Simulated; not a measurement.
# Co3Ga2Tb, PBE +U: a self-consistent calculation at fixed positions

Program: an electronic-structure code (development build), plane waves with its own PAW datasets. The cell is a crystal's, with a point defect. It was generated, and needn't be a real material.

## Input

Lengths are in Å, energies in eV and positions fractional. Keys for the starting density, mixing and convergence are left out.

```yaml
crystal:
  lattice:
    - [4.571384, 7.729357, 0.150669]
    - [-4.349418, 7.601205, -0.057429]
    - [0.095938, 0.024818, 4.087072]
  atoms:
    - { symbol: Co, position: [0.507892, 0.497225, 0.495737] }
    - { symbol: Ga, position: [0.501546, 0.997876, 0.481875] }
    - { symbol: Co, position: [0.002707, 0.485277, 0.485065] }
    - { symbol: Tb, position: [0.996804, 0.001402, 0.009105] }
    - { symbol: Ga, position: [0.337062, 0.327353, 0.994958] }
    - { symbol: Co, position: [0.660587, 0.671068, 0.984852] }
kpoints:
  mp_grid: { grid: [3, 3, 5], shift: [0.0, 0.0, 0.5] }
magnetization:
  spin_polarized: true
scf:
  occupations: { method: cold, width: 0.089 }
hamiltonian:
  pseudopotentials: { kind: paw }
  xc: pbe
  hubbard:
    projectors: all-electron-ortho-atomic
    sites: [{ species: Tb, l: f, u_eff: 3.05 }]
basis:
  ecutwfc: 420
```

## Result

- Free energy: -32875.2108 eV per cell, -5479.2018 eV per atom (its zero depends on the PAW datasets)
- Energy extrapolated to zero smearing: -32875.2097 eV per cell
- Valence electrons: 96
- k-points at the start of the run: 23
- Spin: collinear
- Total spin moment of the cell: about 0.7 μB

Electrons near each atom are the smooth valence density's integral over a sphere (radii in Å: Co 1.39, Ga 1.40, Tb 1.40). The spheres may overlap, only waves up to 11 Å⁻¹ are summed, and the values aren't ionic charges. The spin moments are the program's own, from other spheres that don't overlap.

| Atom | Electrons | Spin moment, μB |
|---|---|---|
| Co 1 | 15.73 | 2.18 |
| Ga 2 | 11.52 | -0.08 |
| Co 3 | 15.71 | 2.19 |
| Tb 4 | 16.67 | -5.26 |
| Ga 5 | 11.53 | -0.06 |
| Co 6 | 15.74 | 2.15 |

Eigenvalues of the Hubbard occupation matrices (spin up; spin down):

- Tb 4 4f: 0.00 0.00 0.00 0.00 0.00 0.87 0.99; 1.00 1.00 1.00 1.00 1.00 1.00 1.00

Long-wave Fourier components of the smooth valence density, as its integral over the cell times exp(-iG·r), in electrons:

| h k l | d, Å | Re | Im |
|---|---|---|---|
| 1 0 0 | 7.800 | -9.93 | 4.28 |
| 1 1 0 | 7.662 | -9.13 | -5.22 |
| 0 1 0 | 7.610 | -16.3 | 1.69 |
| 2 1 0 | 4.487 | 21.5 | 1.35 |
| 1 -1 0 | 4.455 | 29.1 | 1.60 |
| 1 2 0 | 4.378 | 28.7 | 2.80 |
| 0 0 1 | 4.083 | -0.28 | -1.99 |
| 2 0 0 | 3.900 | 41.1 | -5.01 |
| 2 2 0 | 3.831 | 39.3 | 4.49 |
| 0 2 0 | 3.805 | 37.7 | -0.21 |
| 1 0 1 | 3.689 | 9.77 | 1.33 |
| 0 1 -1 | 3.651 | 20.2 | 5.40 |
| 1 1 1 | 3.620 | 11.8 | -1.16 |
| 1 1 -1 | 3.587 | 10.2 | -2.14 |

A later search on this cell and these settings reached a state 1.1 meV per atom lower, so the state above isn't the ground state. An open f shell has many self-consistent states, and a run often ends in a higher one.
